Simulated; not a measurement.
# YbF2, B3LYP: a self-consistent calculation at fixed positions

Program: an electronic-structure code (development build), plane waves with its own PAW datasets. The system is an isolated atom, molecule or cluster in a periodic box.

## Input

Lengths are in Å, energies in eV and positions fractional. Keys for the starting density, mixing and convergence are left out.

```yaml
crystal:
  lattice:
    - [12.449401, 0.0, 0.0]
    - [0.0, 12.449401, 0.0]
    - [0.0, 0.0, 12.449401]
  atoms:
    - { symbol: Yb, position: [0.5, 0.5, 0.5] }
    - { symbol: F, position: [0.5, 0.5, 0.685109513] }
    - { symbol: F, position: [0.5, 0.5, 0.314890487] }
kpoints:
  mp_grid: { grid: [1, 1, 1], shift: [0, 0, 0] }
magnetization:
  spin_polarized: false
scf:
  occupations: { method: fermi_dirac }
hamiltonian:
  pseudopotentials: { kind: paw }
  xc: b3lyp
basis:
  ecutwfc: 420
```

## Result

- Free energy: -15429.7461 eV per cell, -5143.2487 eV per atom (its zero depends on the PAW datasets)
- Valence electrons: 38
- k-points at the start of the run: 1
- Spin: not polarised

Electrons near each atom are the smooth valence density's integral over a sphere (radii in Å: Yb 1.40, F 0.96). The spheres may overlap, only waves up to 11 Å⁻¹ are summed, and the values aren't ionic charges.

| Atom | Electrons |
|---|---|
| Yb 1 | 21.98 |
| F 2 | 6.66 |
| F 3 | 6.66 |

Long-wave Fourier components of the smooth valence density, as its integral over the cell times exp(-iG·r), in electrons:

| h k l | d, Å | Re | Im |
|---|---|---|---|
| 0 0 1 | 12.449 | -28.1 | 0.00 |
| 0 1 0 | 12.449 | -37.3 | 0.00 |
| 1 0 0 | 12.449 | -37.3 | 0.00 |
| 0 1 1 | 8.803 | 27.6 | 0.00 |
| 0 1 -1 | 8.803 | 27.6 | 0.00 |
| 1 0 1 | 8.803 | 27.6 | 0.00 |
| 1 0 -1 | 8.803 | 27.6 | 0.00 |
| 1 1 0 | 8.803 | 36.5 | 0.00 |
| 1 -1 0 | 8.803 | 36.5 | 0.00 |
| 1 1 1 | 7.188 | -27.1 | 0.00 |
| 1 1 -1 | 7.188 | -27.1 | 0.00 |
| 1 -1 1 | 7.188 | -27.1 | 0.00 |
| 1 -1 -1 | 7.188 | -27.1 | 0.00 |
| 0 0 2 | 6.225 | 11.1 | 0.00 |

This state isn't known to be the ground state.
